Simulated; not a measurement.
# Ag2S4Ga2, Hartree-Fock: a self-consistent calculation at fixed positions

Program: an electronic-structure code (development build), plane waves with its own PAW datasets. The cell is a known structure type with other elements put in, at an estimated volume. It was generated, and needn't be a real material.

## Input

Lengths are in Å, energies in eV and positions fractional. Keys for the starting density, mixing and convergence are left out.

```yaml
crystal:
  lattice:
    - [0.0, 5.723054, 0.0]
    - [5.723054, 0.0, 0.0]
    - [2.861527, 2.861527, -5.497177]
  atoms:
    - { symbol: Ag, position: [0.0, 0.0, 0.0] }
    - { symbol: Ag, position: [0.75, 0.25, 0.5] }
    - { symbol: S, position: [0.375, 0.3794, 0.75] }
    - { symbol: S, position: [0.6206, 0.125, 0.25] }
    - { symbol: S, position: [0.875, 0.8706, 0.75] }
    - { symbol: S, position: [0.1294, 0.625, 0.25] }
    - { symbol: Ga, position: [0.5, 0.5, 0.0] }
    - { symbol: Ga, position: [0.25, 0.75, 0.5] }
kpoints:
  mp_grid: { grid: [2, 2, 2], shift: [0, 0, 0] }
magnetization:
  spin_polarized: false
scf:
  occupations: { method: fermi_dirac }
hamiltonian:
  pseudopotentials: { kind: paw }
  xc: hf
basis:
  ecutwfc: 420
```

## Result

The hybrid ran on the mesh above. Its free energy and density were then corrected to a 4×4×4 mesh, by adding the change that a PBE run showed between the two meshes.

- Free energy: -26113.2899 eV per cell, -3264.1612 eV per atom (its zero depends on the PAW datasets)
- Valence electrons: 88
- k-points at the start of the run: 4
- Spin: not polarised

Electrons near each atom are the smooth valence density's integral over a sphere (radii in Å: Ag 1.40, S 1.32, Ga 1.40). The spheres may overlap, only waves up to 11 Å⁻¹ are summed, and the values aren't ionic charges.

| Atom | Electrons |
|---|---|
| Ag 1 | 18.24 |
| Ag 2 | 18.24 |
| S 3 | 5.45 |
| S 4 | 5.45 |
| S 5 | 5.45 |
| S 6 | 5.45 |
| Ga 7 | 11.74 |
| Ga 8 | 11.74 |

Long-wave Fourier components of the smooth valence density, as its integral over the cell times exp(-iG·r), in electrons:

| h k l | d, Å | Re | Im |
|---|---|---|---|
| 0 1 0 | 5.077 | 5.13 | -5.13 |
| 0 1 1 | 5.077 | 5.13 | 5.13 |
| 1 0 0 | 5.077 | 5.13 | 5.13 |
| 1 0 1 | 5.077 | 5.13 | -5.13 |
| 1 1 0 | 3.259 | 45.6 | 12.2 |
| 1 1 2 | 3.259 | 45.6 | -12.2 |
| 1 -1 1 | 3.259 | 45.6 | 12.2 |
| 1 -1 -1 | 3.259 | 45.6 | -12.2 |
| 0 1 2 | 3.086 | 4.12 | -4.12 |
| 0 1 -1 | 3.086 | 4.12 | 4.12 |
| 1 0 2 | 3.086 | 4.12 | 4.12 |
| 1 0 -1 | 3.086 | 4.12 | -4.12 |
| 0 2 1 | 2.861 | 32.5 | 0.00 |
| 2 0 1 | 2.861 | 32.5 | 0.00 |

This state isn't known to be the ground state.
